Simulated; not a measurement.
# YB12, r2SCAN: a self-consistent calculation at fixed positions

Program: an electronic-structure code (development build), plane waves with its own PAW datasets. The cell is disordered. It was generated, and needn't be a real material.

## Input

Lengths are in Å, energies in eV and positions fractional. Keys for the starting density, mixing and convergence are left out.

```yaml
crystal:
  lattice:
    - [4.451029, -0.465284, 0.632332]
    - [-0.366415, 4.714405, 0.249985]
    - [0.308111, -0.553202, 5.467795]
  atoms:
    - { symbol: "Y", position: [0.346434, 0.659452, 0.641329] }
    - { symbol: B, position: [0.943119, 0.831543, 0.435886] }
    - { symbol: B, position: [0.960335, 0.224405, 0.533274] }
    - { symbol: B, position: [0.82065, 0.883355, 0.824094] }
    - { symbol: B, position: [0.575349, 0.190196, 0.049184] }
    - { symbol: B, position: [0.551784, 0.197338, 0.709676] }
    - { symbol: B, position: [0.143354, 0.447493, 0.246644] }
    - { symbol: B, position: [0.156075, 0.134994, 0.914685] }
    - { symbol: B, position: [0.425535, 0.142737, 0.398591] }
    - { symbol: B, position: [0.725712, 0.483448, 0.264511] }
    - { symbol: B, position: [0.869259, 0.098641, 0.219896] }
    - { symbol: B, position: [0.164988, 0.809636, 0.102669] }
    - { symbol: B, position: [0.570703, 0.785762, 0.14103] }
kpoints:
  mp_grid: { grid: [4, 4, 4], shift: [0.0, 0.0, 0.0] }
magnetization:
  spin_polarized: false
scf:
  occupations: { method: fermi_dirac, width: 0.1311 }
  lower_state_search: "off"
hamiltonian:
  pseudopotentials: { kind: paw }
  xc: r2scan
basis:
  ecutwfc: 500
```

## Result

- Free energy: -5726.1649 eV per cell, -440.4742 eV per atom (its zero depends on the PAW datasets)
- Energy extrapolated to zero smearing: -5726.0637 eV per cell
- Valence electrons: 47
- k-points at the start of the run: 36
- Spin: not polarised

Electrons near each atom are the smooth valence density's integral over a sphere (radii in Å: Y 1.40, B 1.15). The spheres may overlap, only waves up to 11 Å⁻¹ are summed, and the values aren't ionic charges.

| Atom | Electrons |
|---|---|
| Y 1 | 9.17 |
| B 2 | 2.93 |
| B 3 | 2.93 |
| B 4 | 2.76 |
| B 5 | 2.94 |
| B 6 | 3.00 |
| B 7 | 2.90 |
| B 8 | 2.94 |
| B 9 | 2.85 |
| B 10 | 2.99 |
| B 11 | 3.31 |
| B 12 | 2.96 |
| B 13 | 2.97 |

Long-wave Fourier components of the smooth valence density, as the integral over the cell of the density times exp(-iG·r), in electrons:

| h k l | d, Å | Re | Im |
|---|---|---|---|
| 0 0 1 | 5.387 | -3.39 | -0.48 |
| 0 1 0 | 4.665 | 1.80 | 2.38 |
| 1 0 0 | 4.364 | -2.38 | -3.01 |
| 1 0 1 | 3.778 | 4.81 | -1.17 |
| 0 1 -1 | 3.557 | 5.99 | -1.35 |
| 0 1 1 | 3.496 | 0.67 | -1.70 |
| 1 -1 0 | 3.485 | -1.58 | 4.42 |
| 1 -1 1 | 3.187 | -2.01 | -2.92 |
| 1 0 -1 | 3.103 | -2.95 | 5.12 |
| 1 1 0 | 2.954 | 5.19 | 1.72 |
| 1 1 1 | 2.736 | -3.29 | 2.84 |
| 1 -1 -1 | 2.721 | 3.78 | -2.14 |
| 0 0 2 | 2.694 | -2.10 | -4.85 |
| 1 0 2 | 2.528 | -1.91 | 2.70 |

This state isn't known to be the ground state.
